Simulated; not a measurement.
# Zr2Cl2, PBE: a self-consistent calculation at fixed positions

Program: an electronic-structure code (development build), plane waves with its own PAW datasets. The cell is a known structure type with other elements put in, then strained and with its atoms displaced. It was generated, and needn't be a real material.

## Input

Lengths are in Å, energies in eV and positions fractional. Keys for the starting density, mixing and convergence are left out.

```yaml
crystal:
  lattice:
    - [3.370318, -6.7e-05, 1.6e-05]
    - [-1.685217, 2.918751, -6.0e-06]
    - [-1.685135, 0.972945, 9.001849]
  atoms:
    - { symbol: Zr, position: [0.229131, 0.775181, 0.639671] }
    - { symbol: Zr, position: [0.810043, 0.202615, 0.371783] }
    - { symbol: Cl, position: [0.417605, 0.579113, 0.176992] }
    - { symbol: Cl, position: [0.602593, 0.399792, 0.811606] }
kpoints:
  mp_grid: { grid: [6, 6, 2], shift: [0.5, 0.5, 0.0] }
magnetization:
  spin_polarized: false
scf:
  occupations: { method: fermi_dirac }
  lower_state_search: "off"
hamiltonian:
  pseudopotentials: { kind: paw }
  xc: pbe
basis:
  ecutwfc: 420
```

## Result

- Free energy: -10531.5696 eV per cell, -2632.8924 eV per atom (its zero depends on the PAW datasets)
- Energy extrapolated to zero smearing: -10531.5478 eV per cell
- Valence electrons: 38
- k-points at the start of the run: 36
- Spin: not polarised

Electrons near each atom are the smooth valence density's integral over a sphere (radii in Å: Zr 1.40, Cl 1.28). The spheres may overlap, only waves up to 11 Å⁻¹ are summed, and the values aren't ionic charges.

| Atom | Electrons |
|---|---|
| Zr 1 | 10.17 |
| Zr 2 | 10.02 |
| Cl 3 | 6.30 |
| Cl 4 | 6.41 |

Long-wave Fourier components of the smooth valence density, as its integral over the cell times exp(-iG·r), in electrons:

| h k l | d, Å | Re | Im |
|---|---|---|---|
| 0 0 1 | 9.002 | -9.31 | 0.71 |
| 0 0 2 | 4.501 | -8.39 | -0.42 |
| 0 0 3 | 3.001 | 2.91 | -1.76 |
| 1 -1 -1 | 2.902 | -1.53 | 0.29 |
| 1 0 0 | 2.902 | -2.67 | -0.02 |
| 0 1 0 | 2.902 | -3.01 | -0.18 |
| 1 -1 0 | 2.853 | -6.95 | 1.52 |
| 0 1 1 | 2.853 | -8.79 | -0.25 |
| 1 0 -1 | 2.853 | -8.78 | 0.77 |
| 1 -1 -2 | 2.679 | 0.09 | 0.43 |
| 1 0 1 | 2.679 | 0.59 | -0.74 |
| 0 1 -1 | 2.679 | 0.91 | 0.46 |
| 1 -1 1 | 2.568 | 14.1 | -2.54 |
| 0 1 2 | 2.568 | 14.2 | 0.68 |

This state isn't known to be the ground state.
